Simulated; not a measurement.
# Rh3Cd3Pr2Er, PBE: a self-consistent calculation at fixed positions

Program: an electronic-structure code (development build), plane waves with its own PAW datasets. The cell is a crystal's, with a point defect. It was generated, and needn't be a real material.

## Input

Lengths are in Å, energies in eV and positions fractional. Keys for the starting density, mixing and convergence are left out.

```yaml
crystal:
  lattice:
    - [7.814267, 0.058984, -0.021102]
    - [-3.856052, 6.693012, -0.028756]
    - [-0.011096, -0.023867, 4.074269]
  atoms:
    - { symbol: Rh, position: [0.355272, 0.686231, 0.957848] }
    - { symbol: Rh, position: [0.669982, 0.30456, 0.008674] }
    - { symbol: Cd, position: [0.271464, 0.004976, 0.975644] }
    - { symbol: Cd, position: [0.754385, 0.730922, 0.0789] }
    - { symbol: Cd, position: [0.004083, 0.243442, 0.044944] }
    - { symbol: Rh, position: [0.989071, 0.982266, 0.524105] }
    - { symbol: Pr, position: [0.589238, 0.006165, 0.495924] }
    - { symbol: Er, position: [0.422642, 0.407965, 0.467868] }
    - { symbol: Pr, position: [0.995754, 0.566981, 0.457599] }
kpoints:
  mp_grid: { grid: [3, 3, 5], shift: [0.5, 0.0, 0.5] }
magnetization:
  spin_polarized: false
scf:
  occupations: { method: fermi_dirac }
  lower_state_search: "off"
hamiltonian:
  pseudopotentials: { kind: paw }
  xc: pbe
basis:
  ecutwfc: 420
```

## Result

- Free energy: -69930.1163 eV per cell, -7770.0129 eV per atom (its zero depends on the PAW datasets)
- Energy extrapolated to zero smearing: -69929.3616 eV per cell
- Valence electrons: 159
- k-points at the start of the run: 23
- Spin: not polarised

Electrons near each atom are the smooth valence density's integral over a sphere (radii in Å: Rh 1.40, Cd 1.40, Pr 1.40, Er 1.40). The spheres may overlap, only waves up to 11 Å⁻¹ are summed, and the values aren't ionic charges.

| Atom | Electrons |
|---|---|
| Rh 1 | 16.11 |
| Rh 2 | 16.22 |
| Cd 3 | 18.81 |
| Cd 4 | 18.83 |
| Cd 5 | 18.81 |
| Rh 6 | 16.12 |
| Pr 7 | 10.44 |
| Er 8 | 19.91 |
| Pr 9 | 10.38 |

Long-wave Fourier components of the smooth valence density, as its integral over the cell times exp(-iG·r), in electrons:

| h k l | d, Å | Re | Im |
|---|---|---|---|
| 1 0 0 | 6.800 | -1.12 | -1.18 |
| 0 1 0 | 6.722 | 5.31 | -6.19 |
| 1 -1 0 | 6.712 | 15.9 | -2.46 |
| 0 0 1 | 4.074 | 25.5 | -10.6 |
| 1 1 0 | 3.913 | 14.8 | -9.55 |
| 2 -1 0 | 3.907 | 8.50 | 13.5 |
| 1 -2 0 | 3.862 | 1.70 | -14.6 |
| 1 0 -1 | 3.511 | -10.1 | 5.45 |
| 0 1 -1 | 3.502 | 7.23 | -5.46 |
| 1 -1 1 | 3.485 | -15.9 | -7.89 |
| 1 -1 -1 | 3.481 | -18.2 | 8.41 |
| 1 0 1 | 3.479 | 11.4 | -1.04 |
| 0 1 1 | 3.466 | 3.55 | 10.2 |
| 2 0 0 | 3.400 | 6.71 | 14.4 |

This state isn't known to be the ground state.
